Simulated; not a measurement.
# Cu2S2, HSE06: a self-consistent calculation at fixed positions

Program: an electronic-structure code (development build), plane waves with its own PAW datasets. The cell is a known structure type with other elements put in, at an estimated volume. It was generated, and needn't be a real material.

## Input

Lengths are in Å, energies in eV and positions fractional. Keys for the starting density, mixing and convergence are left out.

```yaml
crystal:
  lattice:
    - [3.51795139, 0.0, 0.0]
    - [-1.75897569, 3.04663784, 0.0]
    - [0.0, 0.0, 5.4517956]
  atoms:
    - { symbol: Cu, position: [0.0, 0.0, 0.0], spin: 1.0 }
    - { symbol: Cu, position: [0.0, 0.0, 0.5], spin: 1.0 }
    - { symbol: S, position: [0.3333, 0.6667, 0.25] }
    - { symbol: S, position: [0.6666, 0.3333, 0.75] }
kpoints:
  mp_grid: { grid: [4, 4, 2], shift: [0, 0, 0] }
magnetization:
  spin_polarized: true
scf:
  occupations: { method: fermi_dirac }
hamiltonian:
  pseudopotentials: { kind: paw }
  xc: hse06
basis:
  ecutwfc: 420
```

## Result

The hybrid ran on the mesh above. Its free energy and density were then corrected to a 6×6×4 mesh, by adding the change that a PBE run showed between the two meshes.

- Free energy: -15053.3322 eV per cell, -3763.3330 eV per atom (its zero depends on the PAW datasets)
- Valence electrons: 50
- k-points at the start of the run: 14
- Spin: collinear, with every site's spin moment under 0.01 μB

Electrons near each atom are the smooth valence density's integral over a sphere (radii in Å: Cu 1.40, S 1.32). The spheres may overlap, only waves up to 11 Å⁻¹ are summed, and the values aren't ionic charges.

| Atom | Electrons |
|---|---|
| Cu 1 | 18.67 |
| Cu 2 | 18.67 |
| S 3 | 5.35 |
| S 4 | 5.35 |

Long-wave Fourier components of the smooth valence density, as its integral over the cell times exp(-iG·r), in electrons:

| h k l | d, Å | Re | Im |
|---|---|---|---|
| 0 1 0 | 3.047 | 26.7 | 0.00 |
| 1 0 0 | 3.047 | 26.7 | 0.00 |
| 1 -1 0 | 3.047 | 26.7 | 0.00 |
| 0 0 2 | 2.726 | 23.5 | 0.00 |
| 0 1 1 | 2.659 | 3.52 | 0.00 |
| 0 1 -1 | 2.659 | -3.52 | 0.00 |
| 1 0 1 | 2.659 | -3.52 | 0.00 |
| 1 0 -1 | 2.659 | 3.52 | 0.00 |
| 1 -1 1 | 2.659 | 3.52 | 0.00 |
| 1 -1 -1 | 2.659 | -3.52 | 0.00 |
| 0 1 2 | 2.031 | 24.0 | 0.00 |
| 0 1 -2 | 2.031 | 24.0 | 0.00 |
| 1 0 2 | 2.031 | 24.0 | 0.00 |
| 1 0 -2 | 2.031 | 24.0 | 0.00 |

This state isn't known to be the ground state.
